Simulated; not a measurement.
# CdCrF6, PBE +U: a self-consistent calculation at fixed positions

Program: an electronic-structure code (development build), plane waves with its own PAW datasets. The cell is strained, with displaced atoms. It was generated, and needn't be a real material.

## Input

Lengths are in Å, energies in eV and positions fractional. Keys for the starting density, mixing and convergence are left out.

```yaml
crystal:
  lattice:
    - [2.400955, 4.363228, 0.199893]
    - [-2.561381, 4.45585, 0.118754]
    - [0.127538, -2.771768, 4.627506]
  atoms:
    - { symbol: Cd, position: [0.502715, 0.500173, 0.523307] }
    - { symbol: Cr, position: [0.992896, 0.990547, 0.978722] }
    - { symbol: F, position: [0.219403, 0.607075, 0.78707] }
    - { symbol: F, position: [0.926549, 0.228705, 0.790042] }
    - { symbol: F, position: [0.607974, 0.929511, 0.784186] }
    - { symbol: F, position: [0.793373, 0.330409, 0.20941] }
    - { symbol: F, position: [0.069694, 0.781383, 0.255907] }
    - { symbol: F, position: [0.366266, 0.080946, 0.22628] }
kpoints:
  mp_grid: { grid: [4, 4, 4], shift: [0.5, 0.0, 0.5] }
magnetization:
  spin_polarized: true
scf:
  occupations: { method: fermi_dirac }
hamiltonian:
  pseudopotentials: { kind: paw }
  xc: pbe
  hubbard:
    projectors: all-electron-ortho-atomic
    sites: [{ species: Cr, l: d, u_eff: 2.05 }]
basis:
  ecutwfc: 420
```

## Result

- Free energy: -16482.0879 eV per cell, -2060.2610 eV per atom (its zero depends on the PAW datasets)
- Energy extrapolated to zero smearing: -16482.0838 eV per cell
- Valence electrons: 76
- k-points at the start of the run: 32
- Spin: collinear
- Total spin moment of the cell: about 2.0 μB

Electrons near each atom are the smooth valence density's integral over a sphere (radii in Å: Cd 1.40, Cr 1.40, F 0.96). The spheres may overlap, only waves up to 11 Å⁻¹ are summed, and the values aren't ionic charges. The spin moments are the program's own, from other spheres that don't overlap.

| Atom | Electrons | Spin moment, μB |
|---|---|---|
| Cd 1 | 18.64 | 0.00 |
| Cr 2 | 15.38 | 1.52 |
| F 3 | 6.77 | 0.00 |
| F 4 | 6.75 | 0.00 |
| F 5 | 6.70 | 0.02 |
| F 6 | 6.77 | 0.00 |
| F 7 | 6.68 | -0.01 |
| F 8 | 6.69 | 0.01 |

Eigenvalues of the Hubbard occupation matrices (spin up; spin down):

- Cr 2 3d: 0.29 0.33 0.36 0.96 0.97; 0.14 0.16 0.20 0.28 0.30

Long-wave Fourier components of the smooth valence density, as its integral over the cell times exp(-iG·r), in electrons:

| h k l | d, Å | Re | Im |
|---|---|---|---|
| 0 0 1 | 4.723 | 1.58 | 3.53 |
| 0 1 0 | 4.202 | 0.23 | -1.29 |
| 1 0 0 | 4.144 | -0.10 | -0.02 |
| 1 1 -1 | 4.117 | -1.64 | -1.71 |
| 1 1 0 | 3.864 | 27.9 | 1.26 |
| 0 1 -1 | 3.723 | 27.8 | 1.43 |
| 1 0 -1 | 3.545 | 26.7 | 3.31 |
| 1 0 1 | 2.811 | 19.7 | -0.82 |
| 0 1 1 | 2.765 | 19.1 | -3.80 |
| 1 1 -2 | 2.666 | 21.6 | 0.89 |
| 1 2 -1 | 2.568 | 6.02 | -0.14 |
| 2 1 -1 | 2.482 | 7.08 | -0.44 |
| 1 -1 0 | 2.479 | 5.41 | 1.26 |
| 1 1 1 | 2.465 | -5.88 | 1.35 |

This state isn't known to be the ground state.
